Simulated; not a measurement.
# Au4K2S4, HSE06: a self-consistent calculation at fixed positions

Program: an electronic-structure code (development build), plane waves with its own PAW datasets. The cell is a known structure type with other elements put in, then strained and with its atoms displaced. It was generated, and needn't be a real material.

## Input

Lengths are in Å, energies in eV and positions fractional. Keys for the starting density, mixing and convergence are left out.

```yaml
crystal:
  lattice:
    - [4.176784, -0.003512, 0.03398]
    - [-0.006959, 8.230369, 0.009442]
    - [-1.950311, 0.009103, 6.427353]
  atoms:
    - { symbol: Au, position: [0.609547, 0.13661, 0.411921] }
    - { symbol: Au, position: [0.37329, 0.659603, 0.113125] }
    - { symbol: Au, position: [0.366957, 0.849414, 0.608785] }
    - { symbol: Au, position: [0.589015, 0.34101, 0.906313] }
    - { symbol: K, position: [0.026814, 0.993117, 0.993808] }
    - { symbol: K, position: [0.005373, 0.495998, 0.499716] }
    - { symbol: S, position: [0.210418, 0.364226, 0.233692] }
    - { symbol: S, position: [0.822958, 0.871347, 0.270017] }
    - { symbol: S, position: [0.799506, 0.620525, 0.760901] }
    - { symbol: S, position: [0.205703, 0.132673, 0.741482] }
kpoints:
  mp_grid: { grid: [3, 1, 2], shift: [0, 0, 0] }
magnetization:
  spin_polarized: false
scf:
  occupations: { method: gaussian, width: 0.0187 }
hamiltonian:
  pseudopotentials: { kind: paw }
  xc: hse06
basis:
  ecutwfc: 420
```

## Result

The hybrid ran on the mesh above. Its free energy and density were then corrected to a 5×3×3 mesh, by adding the change that a PBE run showed between the two meshes.

- Free energy: -59292.9976 eV per cell, -5929.2998 eV per atom (its zero depends on the PAW datasets)
- Valence electrons: 118
- k-points at the start of the run: 4
- Spin: not polarised

Electrons near each atom are the smooth valence density's integral over a sphere (radii in Å: Au 1.40, K 1.40, S 1.32). The spheres may overlap, only waves up to 11 Å⁻¹ are summed, and the values aren't ionic charges.

| Atom | Electrons |
|---|---|
| Au 1 | 17.68 |
| Au 2 | 17.66 |
| Au 3 | 17.68 |
| Au 4 | 17.71 |
| K 5 | 8.18 |
| K 6 | 8.13 |
| S 7 | 5.19 |
| S 8 | 5.22 |
| S 9 | 5.18 |
| S 10 | 5.31 |

Long-wave Fourier components of the smooth valence density, as its integral over the cell times exp(-iG·r), in electrons:

| h k l | d, Å | Re | Im |
|---|---|---|---|
| 0 1 0 | 8.230 | 2.70 | 0.71 |
| 0 0 1 | 6.443 | -0.67 | 0.48 |
| 0 1 1 | 5.079 | -14.8 | 0.48 |
| 0 1 -1 | 5.068 | -18.3 | -1.69 |
| 0 2 0 | 4.115 | -7.06 | 0.30 |
| 1 0 0 | 4.007 | -25.6 | -5.74 |
| 1 0 -1 | 3.938 | -1.38 | -1.51 |
| 1 -1 0 | 3.604 | -20.0 | -2.76 |
| 1 1 0 | 3.601 | 18.9 | 2.79 |
| 1 -1 -1 | 3.555 | 8.51 | -2.18 |
| 1 1 -1 | 3.549 | 9.99 | 0.70 |
| 0 2 1 | 3.472 | -20.2 | 2.00 |
| 0 2 -1 | 3.465 | 12.4 | 2.74 |
| 0 0 2 | 3.221 | 13.8 | -1.21 |

This state isn't known to be the ground state.
